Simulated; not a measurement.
# Br2Li6, r2SCAN with spin-orbit coupling: a self-consistent calculation at fixed positions

Program: an electronic-structure code (development build), plane waves with its own PAW datasets. The cell is a known structure type with other elements put in, at an estimated volume. It was generated, and needn't be a real material.

## Input

Lengths are in Å, energies in eV and positions fractional. Keys for the starting density, mixing and convergence are left out.

```yaml
crystal:
  lattice:
    - [4.7703, 0.0, 0.0]
    - [-2.38515, 4.131205, 0.0]
    - [0.0, 0.0, 8.431487]
  atoms:
    - { symbol: Br, position: [0.3333, 0.6667, 0.25] }
    - { symbol: Br, position: [0.6666, 0.3333, 0.75] }
    - { symbol: Li, position: [0.0, 0.0, 0.25] }
    - { symbol: Li, position: [0.0, 0.0, 0.75] }
    - { symbol: Li, position: [0.3333, 0.6667, 0.583] }
    - { symbol: Li, position: [0.6666, 0.3333, 0.083] }
    - { symbol: Li, position: [0.3333, 0.6667, 0.917] }
    - { symbol: Li, position: [0.6667, 0.3334, 0.417] }
kpoints:
  mp_grid: { grid: [4, 4, 2], shift: [0.0, 0.0, 0.0] }
magnetization:
  noncollinear: true
  spin_orbit: true
scf:
  occupations: { method: fermi_dirac }
hamiltonian:
  pseudopotentials: { kind: paw_fr }
  xc: r2scan
basis:
  ecutwfc: 500
```

## Result

- Free energy: -6812.8111 eV per cell, -851.6014 eV per atom (its zero depends on the PAW datasets)
- Energy extrapolated to zero smearing: -6812.7734 eV per cell
- Valence electrons: 32
- k-points at the start of the run: 20
- Spin: spinor wavefunctions, with every site's spin moment under 0.01 μB

Electrons near each atom are the smooth valence density's integral over a sphere (radii in Å: Br 1.40, Li 1.40). The spheres may overlap, only waves up to 11 Å⁻¹ are summed, and the values aren't ionic charges.

| Atom | Electrons |
|---|---|
| Br 1 | 6.08 |
| Br 2 | 6.08 |
| Li 3 | 2.51 |
| Li 4 | 2.51 |
| Li 5 | 2.44 |
| Li 6 | 2.44 |
| Li 7 | 2.44 |
| Li 8 | 2.44 |

Long-wave Fourier components of the smooth valence density, as its integral over the cell times exp(-iG·r), in electrons:

| h k l | d, Å | Re | Im |
|---|---|---|---|
| 0 0 2 | 4.216 | -8.53 | 0.00 |
| 0 1 0 | 4.131 | -4.09 | 0.00 |
| 1 0 0 | 4.131 | -4.09 | 0.00 |
| 1 -1 0 | 4.131 | -4.09 | 0.00 |
| 0 1 1 | 3.710 | 3.37 | 0.00 |
| 0 1 -1 | 3.710 | -3.37 | 0.00 |
| 1 0 1 | 3.710 | -3.37 | 0.00 |
| 1 0 -1 | 3.710 | 3.37 | 0.00 |
| 1 -1 1 | 3.710 | 3.37 | 0.00 |
| 1 -1 -1 | 3.710 | -3.37 | 0.00 |
| 0 1 2 | 2.951 | -2.46 | 0.00 |
| 0 1 -2 | 2.951 | -2.45 | 0.00 |
| 1 0 2 | 2.951 | -2.45 | 0.00 |
| 1 0 -2 | 2.951 | -2.45 | 0.00 |

This state isn't known to be the ground state.
